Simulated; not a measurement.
# NbCl6K2, r2SCAN: a self-consistent calculation at fixed positions

Program: an electronic-structure code (development build), plane waves with its own PAW datasets. The cell is a known structure type with other elements put in, then strained and with its atoms displaced. It was generated, and needn't be a real material.

## Input

Lengths are in Å, energies in eV and positions fractional. Keys for the starting density, mixing and convergence are left out.

```yaml
crystal:
  lattice:
    - [-0.070783, 5.178934, 5.070905]
    - [5.137808, -0.01538, 5.015501]
    - [5.099739, 5.085463, 0.022688]
  atoms:
    - { symbol: Nb, position: [0.016297, 0.009892, 0.99973] }
    - { symbol: Cl, position: [0.785917, 0.218781, 0.227289] }
    - { symbol: Cl, position: [0.212385, 0.757621, 0.250823] }
    - { symbol: Cl, position: [0.247501, 0.730537, 0.792514] }
    - { symbol: Cl, position: [0.742171, 0.238544, 0.765994] }
    - { symbol: Cl, position: [0.264814, 0.197429, 0.792356] }
    - { symbol: Cl, position: [0.764248, 0.76421, 0.216921] }
    - { symbol: K, position: [0.240503, 0.214714, 0.306383] }
    - { symbol: K, position: [0.724544, 0.745374, 0.755517] }
kpoints:
  mp_grid: { grid: [3, 3, 3], shift: [0.0, 0.5, 0.5] }
magnetization:
  spin_polarized: false
scf:
  occupations: { method: fermi_dirac }
  lower_state_search: "off"
hamiltonian:
  pseudopotentials: { kind: paw }
  xc: r2scan
basis:
  ecutwfc: 500
```

## Result

- Free energy: -14165.7451 eV per cell, -1573.9717 eV per atom (its zero depends on the PAW datasets)
- Energy extrapolated to zero smearing: -14165.6285 eV per cell
- Valence electrons: 73
- k-points at the start of the run: 14
- Spin: not polarised

Electrons near each atom are the smooth valence density's integral over a sphere (radii in Å: Nb 1.40, Cl 1.28, K 1.40). The spheres may overlap, only waves up to 11 Å⁻¹ are summed, and the values aren't ionic charges.

| Atom | Electrons |
|---|---|
| Nb 1 | 11.44 |
| Cl 2 | 6.33 |
| Cl 3 | 6.30 |
| Cl 4 | 6.24 |
| Cl 5 | 6.20 |
| Cl 6 | 6.35 |
| Cl 7 | 6.24 |
| K 8 | 7.77 |
| K 9 | 7.77 |

Long-wave Fourier components of the smooth valence density, as its integral over the cell times exp(-iG·r), in electrons:

| h k l | d, Å | Re | Im |
|---|---|---|---|
| 1 0 0 | 5.982 | 12.2 | -1.03 |
| 0 1 0 | 5.895 | 15.4 | 0.07 |
| 1 1 1 | 5.874 | 14.0 | -1.26 |
| 0 0 1 | 5.839 | 13.9 | 0.23 |
| 0 1 1 | 5.153 | 7.56 | -0.13 |
| 1 0 1 | 5.139 | 6.98 | -4.02 |
| 1 1 0 | 5.031 | 7.46 | -2.87 |
| 1 -1 0 | 3.678 | 10.8 | -1.16 |
| 2 1 1 | 3.623 | 10.5 | -2.72 |
| 1 0 -1 | 3.611 | 10.6 | 5.23 |
| 1 1 2 | 3.601 | 10.3 | -3.10 |
| 1 2 1 | 3.589 | 10.7 | -1.25 |
| 0 1 -1 | 3.568 | 10.4 | 3.16 |
| 1 -1 -1 | 3.128 | 5.14 | 0.39 |

This state isn't known to be the ground state.
